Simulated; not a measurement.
# TbSe, LDA: a self-consistent calculation at fixed positions

Program: an electronic-structure code (development build), plane waves with its own PAW datasets. The cell is a known structure type with other elements put in, then strained and with its atoms displaced. It was generated, and needn't be a real material.

## Input

Lengths are in Å, energies in eV and positions fractional. Keys for the starting density, mixing and convergence are left out.

```yaml
crystal:
  lattice:
    - [0.014983, 2.822867, 2.849977]
    - [2.840914, 0.008068, 2.856892]
    - [2.859596, 2.848464, -0.010614]
  atoms:
    - { symbol: Tb, position: [0.956304, 0.005712, 0.028453] }
    - { symbol: Se, position: [0.42003, 0.565717, 0.523177] }
kpoints:
  mp_grid: { grid: [6, 6, 5], shift: [0.0, 0.5, 0.0] }
magnetization:
  spin_polarized: true
scf:
  occupations: { method: cold, width: 0.2753 }
hamiltonian:
  pseudopotentials: { kind: paw }
  xc: lda
basis:
  ecutwfc: 420
```

## Result

- Free energy: -15120.8346 eV per cell, -7560.4173 eV per atom (its zero depends on the PAW datasets)
- Energy extrapolated to zero smearing: -15120.7787 eV per cell
- Valence electrons: 35
- k-points at the start of the run: 90
- Spin: collinear
- Total spin moment of the cell: about 5.6 μB

Electrons near each atom are the smooth valence density's integral over a sphere (radii in Å: Tb 1.40, Se 1.40). The spheres may overlap, only waves up to 11 Å⁻¹ are summed, and the values aren't ionic charges. The spin moments are the program's own, from other spheres that don't overlap.

| Atom | Electrons | Spin moment, μB |
|---|---|---|
| Tb 1 | 16.89 | 5.61 |
| Se 2 | 15.26 | -0.02 |

Long-wave Fourier components of the smooth valence density, as its integral over the cell times exp(-iG·r), in electrons:

| h k l | d, Å | Re | Im |
|---|---|---|---|
| 0 0 1 | 3.305 | 0.74 | -0.53 |
| 1 1 1 | 3.289 | 0.81 | 1.40 |
| 0 1 0 | 3.276 | 1.78 | 4.21 |
| 1 0 0 | 3.266 | 1.77 | -2.22 |
| 1 1 0 | 2.859 | 21.4 | 3.58 |
| 0 1 1 | 2.843 | 19.8 | -7.94 |
| 1 0 1 | 2.831 | 20.8 | 4.72 |
| 1 1 2 | 2.018 | 15.4 | -2.49 |
| 0 1 -1 | 2.018 | 15.2 | -0.98 |
| 1 0 -1 | 2.017 | 13.2 | 8.13 |
| 1 2 1 | 2.014 | 14.7 | -3.37 |
| 2 1 1 | 2.006 | 14.3 | 5.90 |
| 1 -1 0 | 1.994 | 12.0 | 8.49 |
| 1 1 -1 | 1.727 | -0.82 | 0.94 |

This state isn't known to be the ground state. An open f shell has many self-consistent states, and a run often ends in a higher one.
